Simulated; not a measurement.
# Cu4S8Sm4, PBE: a self-consistent calculation at fixed positions

Program: an electronic-structure code (development build), plane waves with its own PAW datasets. The cell matches entry 7222566 of the Crystallography Open Database, at 1.047 times its volume per atom.

## Input

Lengths are in Å, energies in eV and positions fractional. Keys for the starting density, mixing and convergence are left out.

```yaml
crystal:
  lattice:
    - [6.572411, 0.0, 0.0]
    - [0.0, 7.21834, 0.0]
    - [-1.006242, 0.0, 6.811753]
  atoms:
    - { symbol: Cu, position: [0.41213, 0.15632, 0.43792] }
    - { symbol: Cu, position: [0.58787, 0.65632, 0.06208] }
    - { symbol: Cu, position: [0.58787, 0.84368, 0.56208] }
    - { symbol: Cu, position: [0.41213, 0.34368, 0.93792] }
    - { symbol: S, position: [0.41032, 0.6154, 0.7179] }
    - { symbol: S, position: [0.58968, 0.1154, 0.7821] }
    - { symbol: S, position: [0.58968, 0.3846, 0.2821] }
    - { symbol: S, position: [0.41032, 0.8846, 0.2179] }
    - { symbol: S, position: [0.078, 0.22796, 0.5] }
    - { symbol: S, position: [0.922, 0.72796, 0.0] }
    - { symbol: S, position: [0.922, 0.77204, 0.5] }
    - { symbol: S, position: [0.078, 0.27204, 0.0] }
    - { symbol: Sm, position: [0.80692, 0.05128, 0.19726] }
    - { symbol: Sm, position: [0.19308, 0.55128, 0.30274] }
    - { symbol: Sm, position: [0.19308, 0.94872, 0.80274] }
    - { symbol: Sm, position: [0.80692, 0.44872, 0.69726] }
kpoints:
  mp_grid: { grid: [3, 3, 3], shift: [0.5, 0.0, 0.5] }
magnetization:
  spin_polarized: false
scf:
  occupations: { method: fermi_dirac }
  lower_state_search: "off"
hamiltonian:
  pseudopotentials: { kind: paw }
  xc: pbe
basis:
  ecutwfc: 420
```

## Result

- Free energy: -66698.7402 eV per cell, -4168.6713 eV per atom (its zero depends on the PAW datasets)
- Energy extrapolated to zero smearing: -66697.1302 eV per cell
- Valence electrons: 188
- k-points at the start of the run: 10
- Spin: not polarised

Electrons near each atom are the smooth valence density's integral over a sphere (radii in Å: Cu 1.40, S 1.32, Sm 1.40). The spheres may overlap, only waves up to 11 Å⁻¹ are summed, and the values aren't ionic charges.

| Atom | Electrons |
|---|---|
| Cu 1 | 18.54 |
| Cu 2 | 18.54 |
| Cu 3 | 18.54 |
| Cu 4 | 18.54 |
| S 5 | 5.39 |
| S 6 | 5.39 |
| S 7 | 5.39 |
| S 8 | 5.39 |
| S 9 | 5.40 |
| S 10 | 5.40 |
| S 11 | 5.40 |
| S 12 | 5.40 |
| Sm 13 | 13.63 |
| Sm 14 | 13.63 |
| Sm 15 | 13.63 |
| Sm 16 | 13.63 |

Long-wave Fourier components of the smooth valence density, as its integral over the cell times exp(-iG·r), in electrons:

| h k l | d, Å | Re | Im |
|---|---|---|---|
| 1 0 0 | 6.502 | -40.7 | 0.00 |
| 0 1 1 | 4.954 | -19.6 | 0.00 |
| 0 1 -1 | 4.954 | -19.6 | 0.00 |
| 1 1 0 | 4.831 | -17.3 | 0.00 |
| 1 -1 0 | 4.831 | 17.3 | 0.00 |
| 1 1 -1 | 4.160 | 5.38 | 0.00 |
| 1 -1 -1 | 4.160 | 5.38 | 0.00 |
| 1 1 1 | 3.753 | 50.9 | 0.00 |
| 1 -1 1 | 3.753 | 50.9 | 0.00 |
| 0 2 0 | 3.609 | -3.46 | 0.00 |
| 0 0 2 | 3.406 | 14.1 | 0.00 |
| 2 0 0 | 3.251 | 11.0 | 0.00 |
| 1 0 -2 | 3.216 | -67.5 | 0.00 |
| 0 2 1 | 3.189 | -30.4 | 0.00 |

This state isn't known to be the ground state.
